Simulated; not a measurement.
# Hg15RuS16, r2SCAN: a self-consistent calculation at fixed positions

Program: an electronic-structure code (development build), plane waves with its own PAW datasets. The cell is a crystal's, with a point defect. It was generated, and needn't be a real material.

## Input

Lengths are in Å, energies in eV and positions fractional. Keys for the starting density, mixing and convergence are left out.

```yaml
crystal:
  lattice:
    - [-5.831675, -5.938946, 0.086908]
    - [8.890499, -6.038478, -3.190028]
    - [2.706918, 0.078558, 8.643225]
  atoms:
    - { symbol: Hg, position: [0.978166, 0.995635, 0.994322] }
    - { symbol: Hg, position: [0.783675, 0.749188, 0.263103] }
    - { symbol: Hg, position: [0.457631, 0.48115, 0.490233] }
    - { symbol: Ru, position: [0.994754, 0.49693, 0.484178] }
    - { symbol: Hg, position: [0.849619, 0.614353, 0.869975] }
    - { symbol: Hg, position: [0.223963, 0.244922, 0.764062] }
    - { symbol: Hg, position: [0.763358, 0.251044, 0.760383] }
    - { symbol: Hg, position: [0.603946, 0.368964, 0.109621] }
    - { symbol: Hg, position: [0.491229, 5.2e-05, 0.982413] }
    - { symbol: Hg, position: [0.376887, 0.114587, 0.405125] }
    - { symbol: Hg, position: [0.879216, 0.119115, 0.400224] }
    - { symbol: Hg, position: [0.25615, 0.736954, 0.235161] }
    - { symbol: Hg, position: [0.114086, 0.864638, 0.639878] }
    - { symbol: Hg, position: [0.618629, 0.879746, 0.607109] }
    - { symbol: Hg, position: [0.364157, 0.626052, 0.885332] }
    - { symbol: Hg, position: [0.120779, 0.384358, 0.126765] }
    - { symbol: S, position: [0.500217, 0.705277, 0.417609] }
    - { symbol: S, position: [0.287749, 0.470994, 0.63974] }
    - { symbol: S, position: [0.695524, 0.602889, 0.046144] }
    - { symbol: S, position: [0.017386, 0.214081, 0.902155] }
    - { symbol: S, position: [0.553107, 0.228563, 0.897061] }
    - { symbol: S, position: [0.407248, 0.348539, 0.286756] }
    - { symbol: S, position: [0.780843, 0.967774, 0.159056] }
    - { symbol: S, position: [0.287207, 0.970904, 0.146801] }
    - { symbol: S, position: [0.159452, 0.094695, 0.563223] }
    - { symbol: S, position: [0.662474, 0.092402, 0.509274] }
    - { symbol: S, position: [0.057167, 0.713376, 0.407652] }
    - { symbol: S, position: [0.931177, 0.834638, 0.792545] }
    - { symbol: S, position: [0.375469, 0.840091, 0.771948] }
    - { symbol: S, position: [0.802617, 0.477748, 0.683472] }
    - { symbol: S, position: [0.164418, 0.593876, 0.027468] }
    - { symbol: S, position: [0.922864, 0.333822, 0.279091] }
kpoints:
  mp_grid: { grid: [3, 2, 2], shift: [0.0, 0.0, 0.5] }
magnetization:
  spin_polarized: false
scf:
  occupations: { method: fermi_dirac }
  lower_state_search: "off"
hamiltonian:
  pseudopotentials: { kind: paw }
  xc: r2scan
total_charge: -2
basis:
  ecutwfc: 500
```

## Result

- Free energy: -227780.9324 eV per cell, -7118.1541 eV per atom (its zero depends on the PAW datasets)
- Energy extrapolated to zero smearing: -227780.7439 eV per cell
- Valence electrons: 414
- k-points at the start of the run: 6
- Spin: not polarised

Electrons near each atom are the smooth valence density's integral over a sphere (radii in Å: Hg 1.40, Ru 1.40, S 1.32). The spheres may overlap, only waves up to 11 Å⁻¹ are summed, and the values aren't ionic charges.

| Atom | Electrons |
|---|---|
| Hg 1 | 18.66 |
| Hg 2 | 18.62 |
| Hg 3 | 18.97 |
| Ru 4 | 14.79 |
| Hg 5 | 18.99 |
| Hg 6 | 18.74 |
| Hg 7 | 18.76 |
| Hg 8 | 18.63 |
| Hg 9 | 18.61 |
| Hg 10 | 18.59 |
| Hg 11 | 18.77 |
| Hg 12 | 18.76 |
| Hg 13 | 18.87 |
| Hg 14 | 18.55 |
| Hg 15 | 18.65 |
| Hg 16 | 18.68 |
| S 17 | 5.37 |
| S 18 | 5.54 |
| S 19 | 5.51 |
| S 20 | 5.54 |
| S 21 | 5.47 |
| S 22 | 5.48 |
| S 23 | 5.34 |
| S 24 | 5.29 |
| S 25 | 5.44 |
| S 26 | 5.57 |
| S 27 | 5.39 |
| S 28 | 5.51 |
| S 29 | 5.44 |
| S 30 | 5.52 |
| S 31 | 5.56 |
| S 32 | 5.37 |

Long-wave Fourier components of the smooth valence density, as its integral over the cell times exp(-iG·r), in electrons:

| h k l | d, Å | Re | Im |
|---|---|---|---|
| 0 1 0 | 11.006 | 1.64 | -0.09 |
| 0 0 1 | 8.837 | 4.14 | 6.30 |
| 1 0 0 | 8.003 | 5.00 | -5.60 |
| 0 1 -1 | 7.168 | -14.1 | -7.32 |
| 1 -1 0 | 7.136 | -1.06 | 5.22 |
| 1 0 -1 | 6.695 | 5.28 | 0.46 |
| 0 1 1 | 6.643 | -3.38 | 9.38 |
| 1 -1 -1 | 5.983 | -8.52 | -4.78 |
| 1 1 0 | 5.965 | 5.59 | 9.52 |
| 0 2 0 | 5.503 | 0.57 | -0.29 |
| 1 1 -1 | 5.488 | -9.49 | -8.45 |
| 1 0 1 | 5.382 | 1.99 | 6.31 |
| 1 -1 1 | 5.203 | -0.55 | -7.11 |
| 1 -2 0 | 4.989 | -9.75 | 1.91 |

This state isn't known to be the ground state.
